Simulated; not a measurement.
# Ba4O12Mn2W2, PBE: a self-consistent calculation at fixed positions

Program: an electronic-structure code (development build), plane waves with its own PAW datasets. The cell is a slab in vacuum. It was generated, and needn't be a real material.

## Input

Lengths are in Å, energies in eV and positions fractional. Keys for the starting density, mixing and convergence are left out.

```yaml
crystal:
  lattice:
    - [5.895102, 0.0, 0.0]
    - [-2.964397, 5.074714, 0.0]
    - [0.0, 0.0, 21.396913]
  atoms:
    - { symbol: Ba, position: [0.448437, 0.548088, 0.19527] }
    - { symbol: Ba, position: [0.115565, 0.867537, 0.420989] }
    - { symbol: Ba, position: [0.11581, 0.87215, 0.080975] }
    - { symbol: Ba, position: [0.792971, 0.207436, 0.307704] }
    - { symbol: O, position: [0.961757, 0.040275, 0.192265] }
    - { symbol: O, position: [0.617222, 0.385135, 0.417191] }
    - { symbol: O, position: [0.1257, 0.37774, 0.083417] }
    - { symbol: O, position: [0.80198, 0.714333, 0.306483] }
    - { symbol: O, position: [0.623254, 0.370846, 0.082029] }
    - { symbol: O, position: [0.284255, 0.703815, 0.308746] }
    - { symbol: O, position: [0.449823, 0.051694, 0.197761] }
    - { symbol: O, position: [0.113423, 0.378483, 0.415543] }
    - { symbol: O, position: [0.95725, 0.557714, 0.195083] }
    - { symbol: O, position: [0.608846, 0.873715, 0.420294] }
    - { symbol: O, position: [0.626427, 0.873223, 0.082808] }
    - { symbol: O, position: [0.291735, 0.214821, 0.307676] }
    - { symbol: Mn, position: [0.778581, 0.207097, 0.135779] }
    - { symbol: Mn, position: [0.419305, 0.520293, 0.363273] }
    - { symbol: W, position: [0.446659, 0.542082, 0.026254] }
    - { symbol: W, position: [0.108573, 0.857658, 0.253205] }
kpoints:
  mp_grid: { grid: [4, 4, 1], shift: [0.0, 0.5, 0.0] }
magnetization:
  spin_polarized: false
scf:
  occupations: { method: fermi_dirac }
  lower_state_search: "off"
hamiltonian:
  pseudopotentials: { kind: paw }
  xc: pbe
basis:
  ecutwfc: 420
```

## Result

- Free energy: -59177.7863 eV per cell, -2958.8893 eV per atom (its zero depends on the PAW datasets)
- Energy extrapolated to zero smearing: -59177.4331 eV per cell
- Valence electrons: 170
- k-points at the start of the run: 8
- Spin: not polarised

Electrons near each atom are the smooth valence density's integral over a sphere (radii in Å: Ba 1.40, O 0.95, Mn 1.40, W 1.40). The spheres may overlap, only waves up to 11 Å⁻¹ are summed, and the values aren't ionic charges.

| Atom | Electrons |
|---|---|
| Ba 1 | 7.37 |
| Ba 2 | 7.31 |
| Ba 3 | 7.34 |
| Ba 4 | 7.37 |
| O 5 | 5.60 |
| O 6 | 5.41 |
| O 7 | 5.58 |
| O 8 | 5.66 |
| O 9 | 5.56 |
| O 10 | 5.65 |
| O 11 | 5.61 |
| O 12 | 5.46 |
| O 13 | 5.66 |
| O 14 | 5.39 |
| O 15 | 5.57 |
| O 16 | 5.63 |
| Mn 17 | 14.54 |
| Mn 18 | 14.79 |
| W 19 | 12.15 |
| W 20 | 12.62 |

Long-wave Fourier components of the smooth valence density, as the integral over the cell of the density times exp(-iG·r), in electrons:

| h k l | d, Å | Re | Im |
|---|---|---|---|
| 0 0 1 | 21.397 | 12.7 | -118 |
| 0 0 2 | 10.698 | -17.7 | -3.07 |
| 0 0 3 | 7.132 | 11.5 | -34.6 |
| 0 0 4 | 5.349 | -20.2 | -7.61 |
| 1 -1 0 | 5.105 | 7.75 | 7.34 |
| 1 0 0 | 5.090 | -9.28 | -4.96 |
| 0 1 0 | 5.075 | -13.0 | 1.86 |
| 1 -1 1 | 4.966 | -4.33 | 3.84 |
| 1 -1 -1 | 4.966 | -4.21 | 5.35 |
| 1 0 1 | 4.952 | -4.41 | 7.98 |
| 1 0 -1 | 4.952 | 1.82 | 9.28 |
| 0 1 1 | 4.938 | 1.39 | -3.96 |
| 0 1 -1 | 4.938 | -0.69 | -8.98 |
| 1 -1 2 | 4.607 | 7.65 | 29.6 |

This state isn't known to be the ground state. Spin polarisation was switched off, and a magnetic state may lie much lower.
